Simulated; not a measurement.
# GaNi2, r2SCAN: a self-consistent calculation at fixed positions

Program: an electronic-structure code (development build), plane waves with its own PAW datasets. The cell is a crystal's, with a point defect. It was generated, and needn't be a real material.

## Input

Lengths are in Å, energies in eV and positions fractional. Keys for the starting density, mixing and convergence are left out.

```yaml
crystal:
  lattice:
    - [-0.008685, 3.050712, 3.041654]
    - [3.024177, 0.00476, 3.028209]
    - [3.030204, 3.043294, -0.001266]
  atoms:
    - { symbol: Ga, position: [0.997283, 0.978246, 0.027874] }
    - { symbol: Ni, position: [0.236797, 0.272811, 0.235302] }
    - { symbol: Ni, position: [0.747769, 0.741293, 0.736946] }
kpoints:
  mp_grid: { grid: [5, 5, 5], shift: [0.0, 0.0, 0.5] }
magnetization:
  spin_polarized: false
scf:
  occupations: { method: methfessel_paxton, width: 0.0102 }
  lower_state_search: "off"
hamiltonian:
  pseudopotentials: { kind: paw }
  xc: r2scan
basis:
  ecutwfc: 500
```

## Result

- Free energy: -15479.2851 eV per cell, -5159.7617 eV per atom (its zero depends on the PAW datasets)
- Energy extrapolated to zero smearing: -15479.2851 eV per cell
- Valence electrons: 49
- k-points at the start of the run: 63
- Spin: not polarised

Electrons near each atom are the smooth valence density's integral over a sphere (radii in Å: Ga 1.40, Ni 1.38). The spheres may overlap, only waves up to 11 Å⁻¹ are summed, and the values aren't ionic charges.

| Atom | Electrons |
|---|---|
| Ga 1 | 12.02 |
| Ni 2 | 17.22 |
| Ni 3 | 17.22 |

Long-wave Fourier components of the smooth valence density, as its integral over the cell times exp(-iG·r), in electrons:

| h k l | d, Å | Re | Im |
|---|---|---|---|
| 1 0 0 | 3.518 | 10.8 | 0.21 |
| 0 0 1 | 3.507 | 9.76 | -1.70 |
| 1 1 1 | 3.505 | 11.5 | -0.06 |
| 0 1 0 | 3.498 | 6.76 | 1.47 |
| 1 0 1 | 3.045 | -18.1 | -5.18 |
| 1 1 0 | 3.035 | -18.2 | 1.31 |
| 0 1 1 | 3.031 | -18.1 | -1.52 |
| 2 1 1 | 2.154 | 29.4 | 3.08 |
| 1 0 -1 | 2.150 | 29.4 | 0.53 |
| 1 -1 0 | 2.149 | 29.2 | 1.18 |
| 1 1 2 | 2.147 | 29.1 | 2.53 |
| 0 1 -1 | 2.145 | 28.9 | -0.67 |
| 1 2 1 | 2.140 | 29.1 | 1.87 |
| 2 0 1 | 1.838 | 4.92 | -1.21 |

This state isn't known to be the ground state.
